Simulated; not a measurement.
# C4Nd2P, PBE +U: a self-consistent calculation at fixed positions

Program: an electronic-structure code (development build), plane waves with its own PAW datasets. The cell is a crystal's, with a point defect. It was generated, and needn't be a real material.

## Input

Lengths are in Å, energies in eV and positions fractional. Keys for the starting density, mixing and convergence are left out.

```yaml
crystal:
  lattice:
    - [-2.091171, 2.091154, 3.498663]
    - [4.182718, 0.000125, 0.000151]
    - [2.09142, 6.274255, -3.498988]
  atoms:
    - { symbol: C, position: [0.058338, 0.398889, 0.29917] }
    - { symbol: C, position: [0.565179, 0.367609, 0.806793] }
    - { symbol: C, position: [0.360216, 0.605856, 0.189352] }
    - { symbol: C, position: [0.924916, 0.642359, 0.694292] }
    - { symbol: Nd, position: [0.010745, 0.976301, 0.015676], spin: 3.0 }
    - { symbol: Nd, position: [0.476188, 0.997746, 0.485225], spin: -3.0 }
    - { symbol: P, position: [0.873999, 0.761191, 0.35099] }
kpoints:
  mp_grid: { grid: [5, 5, 3], shift: [0.0, 0.5, 0.5] }
magnetization:
  spin_polarized: true
scf:
  occupations: { method: fermi_dirac }
hamiltonian:
  pseudopotentials: { kind: paw }
  xc: pbe
  hubbard:
    projectors: all-electron-ortho-atomic
    sites: [{ species: Nd, l: f, u_eff: 2.78 }]
basis:
  ecutwfc: 420
```

## Result

- Free energy: -16415.6788 eV per cell, -2345.0970 eV per atom (its zero depends on the PAW datasets)
- Energy extrapolated to zero smearing: -16415.6403 eV per cell
- Valence electrons: 49
- k-points at the start of the run: 38
- Spin: collinear
- Total spin moment of the cell: about 0.0 μB

Electrons near each atom are the smooth valence density's integral over a sphere (radii in Å: C 1.06, Nd 1.40, P 1.39). The spheres may overlap, only waves up to 11 Å⁻¹ are summed, and the values aren't ionic charges. The spin moments are the program's own, from other spheres that don't overlap.

| Atom | Electrons | Spin moment, μB |
|---|---|---|
| C 1 | 3.90 | 0.01 |
| C 2 | 3.45 | -0.01 |
| C 3 | 3.82 | -0.01 |
| C 4 | 3.45 | 0.01 |
| Nd 5 | 11.52 | 2.98 |
| Nd 6 | 11.55 | -3.02 |
| P 7 | 4.89 | 0.00 |

Long-wave Fourier components of the smooth valence density, as its integral over the cell times exp(-iG·r), in electrons:

| h k l | d, Å | Re | Im |
|---|---|---|---|
| 0 0 1 | 7.181 | -2.20 | -5.68 |
| 1 0 0 | 4.074 | 2.83 | -0.76 |
| 0 1 1 | 3.614 | 1.70 | -1.65 |
| 1 -1 0 | 3.614 | 0.73 | -4.74 |
| 0 0 2 | 3.590 | 6.49 | 1.95 |
| 0 1 0 | 3.590 | 8.18 | 3.96 |
| 1 -1 -1 | 3.590 | 7.37 | 0.56 |
| 1 0 1 | 3.590 | 7.71 | -3.27 |
| 1 0 -1 | 3.499 | 14.7 | 1.36 |
| 0 1 2 | 2.958 | 20.1 | 0.64 |
| 1 -1 1 | 2.958 | 19.6 | 0.71 |
| 0 1 -1 | 2.919 | -1.80 | 0.32 |
| 1 -1 -2 | 2.919 | -1.20 | -0.57 |
| 1 0 2 | 2.735 | -2.52 | -2.64 |

This state isn't known to be the ground state. An open f shell has many self-consistent states, and a run often ends in a higher one.
